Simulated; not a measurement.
# F4Y2Al2, r2SCAN: a self-consistent calculation at fixed positions

Program: an electronic-structure code (development build), plane waves with its own PAW datasets. The cell is a known structure type with other elements put in, then strained and with its atoms displaced. It was generated, and needn't be a real material.

## Input

Lengths are in Å, energies in eV and positions fractional. Keys for the starting density, mixing and convergence are left out.

```yaml
crystal:
  lattice:
    - [3.183429, -0.004529, 0.010881]
    - [-1.595636, 2.742749, -0.000518]
    - [0.046597, 0.024342, 13.678922]
  atoms:
    - { symbol: F, position: [0.331729, 0.620414, 0.07842] }
    - { symbol: F, position: [0.607676, 0.247852, 0.571118] }
    - { symbol: F, position: [0.312049, 0.61161, 0.440623] }
    - { symbol: F, position: [0.652308, 0.336345, 0.921602] }
    - { symbol: "Y", position: [0.371403, 0.698648, 0.242491] }
    - { symbol: "Y", position: [0.660284, 0.352925, 0.749787] }
    - { symbol: Al, position: [0.081961, 0.091794, 0.99787] }
    - { symbol: Al, position: [0.986794, 0.979229, 0.504502] }
kpoints:
  mp_grid: { grid: [7, 7, 2], shift: [0.0, 0.5, 0.0] }
magnetization:
  spin_polarized: false
scf:
  occupations: { method: fermi_dirac, width: 0.0189 }
  lower_state_search: "off"
hamiltonian:
  pseudopotentials: { kind: paw }
  xc: r2scan
basis:
  ecutwfc: 500
```

## Result

- Free energy: -12038.5154 eV per cell, -1504.8144 eV per atom (its zero depends on the PAW datasets)
- Energy extrapolated to zero smearing: -12038.5126 eV per cell
- Valence electrons: 56
- k-points at the start of the run: 50
- Spin: not polarised

Electrons near each atom are the smooth valence density's integral over a sphere (radii in Å: F 0.96, Y 1.40, Al 1.40). The spheres may overlap, only waves up to 11 Å⁻¹ are summed, and the values aren't ionic charges.

| Atom | Electrons |
|---|---|
| F 1 | 6.81 |
| F 2 | 6.81 |
| F 3 | 6.79 |
| F 4 | 6.79 |
| Y 5 | 9.12 |
| Y 6 | 9.12 |
| Al 7 | 2.61 |
| Al 8 | 2.53 |

Long-wave Fourier components of the smooth valence density, as its integral over the cell times exp(-iG·r), in electrons:

| h k l | d, Å | Re | Im |
|---|---|---|---|
| 0 0 1 | 13.679 | 0.00 | 0.59 |
| 0 0 2 | 6.839 | 1.82 | -1.62 |
| 0 0 3 | 4.559 | -3.89 | 0.54 |
| 0 0 4 | 3.420 | 8.22 | 1.26 |
| 1 -1 0 | 2.756 | -11.4 | 0.95 |
| 1 0 0 | 2.749 | -16.6 | -1.32 |
| 0 1 0 | 2.740 | -13.9 | -2.07 |
| 0 0 5 | 2.736 | -2.21 | -0.70 |
| 1 -1 1 | 2.704 | 17.8 | -1.21 |
| 1 -1 -1 | 2.700 | -14.9 | 0.20 |
| 1 0 1 | 2.699 | -13.9 | 0.49 |
| 1 0 -1 | 2.691 | 14.7 | 1.51 |
| 0 1 1 | 2.689 | 12.9 | 1.59 |
| 0 1 -1 | 2.685 | -17.1 | 0.16 |

This state isn't known to be the ground state.
